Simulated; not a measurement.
# Ta2S4Sn2, r2SCAN: a self-consistent calculation at fixed positions

Program: an electronic-structure code (development build), plane waves with its own PAW datasets. The cell is disordered. It was generated, and needn't be a real material.

## Input

Lengths are in Å, energies in eV and positions fractional. Keys for the starting density, mixing and convergence are left out.

```yaml
crystal:
  lattice:
    - [5.281926, 0.34705, 0.762874]
    - [-0.17694, 5.095423, 0.224865]
    - [-0.084557, 0.204423, 6.985742]
  atoms:
    - { symbol: Ta, position: [0.552438, 0.574001, 0.986566] }
    - { symbol: Ta, position: [0.100605, 0.511356, 0.694675] }
    - { symbol: S, position: [0.90625, 0.836416, 0.331727] }
    - { symbol: S, position: [0.553686, 0.518272, 0.407569] }
    - { symbol: S, position: [0.295384, 0.085411, 0.949269] }
    - { symbol: S, position: [0.824326, 0.061533, 0.010898] }
    - { symbol: Sn, position: [0.678212, 0.093068, 0.644418] }
    - { symbol: Sn, position: [0.084665, 0.335564, 0.268681] }
kpoints:
  mp_grid: { grid: [4, 4, 3], shift: [0.5, 0.5, 0.0] }
magnetization:
  spin_polarized: false
scf:
  occupations: { method: fermi_dirac }
  lower_state_search: "off"
hamiltonian:
  pseudopotentials: { kind: paw }
  xc: r2scan
basis:
  ecutwfc: 500
```

## Result

- Free energy: -35583.1190 eV per cell, -4447.8899 eV per atom (its zero depends on the PAW datasets)
- Energy extrapolated to zero smearing: -35583.0210 eV per cell
- Valence electrons: 78
- k-points at the start of the run: 24
- Spin: not polarised

Electrons near each atom are the smooth valence density's integral over a sphere (radii in Å: Ta 1.40, S 1.32, Sn 1.40). The spheres may overlap, only waves up to 11 Å⁻¹ are summed, and the values aren't ionic charges.

| Atom | Electrons |
|---|---|
| Ta 1 | 10.67 |
| Ta 2 | 10.64 |
| S 3 | 5.27 |
| S 4 | 5.20 |
| S 5 | 5.23 |
| S 6 | 5.24 |
| Sn 7 | 12.10 |
| Sn 8 | 12.11 |

Long-wave Fourier components of the smooth valence density, as the integral over the cell of the density times exp(-iG·r), in electrons:

| h k l | d, Å | Re | Im |
|---|---|---|---|
| 0 0 1 | 6.911 | 1.40 | 2.88 |
| 1 0 0 | 5.299 | 3.70 | 5.58 |
| 0 1 0 | 5.088 | -9.26 | -10.3 |
| 1 0 1 | 4.497 | -10.9 | -10.6 |
| 0 1 1 | 4.240 | -1.93 | 6.99 |
| 0 1 -1 | 3.968 | 0.90 | -1.17 |
| 1 0 -1 | 3.963 | -2.62 | 4.72 |
| 1 1 0 | 3.721 | -4.49 | 6.21 |
| 1 -1 0 | 3.621 | 0.50 | 17.3 |
| 1 1 1 | 3.490 | -7.31 | -10.8 |
| 0 0 2 | 3.455 | -4.08 | -2.92 |
| 1 -1 1 | 3.261 | 11.9 | -17.2 |
| 1 -1 -1 | 3.156 | 9.31 | 11.2 |
| 1 1 -1 | 3.098 | 16.3 | -12.6 |

This state isn't known to be the ground state.
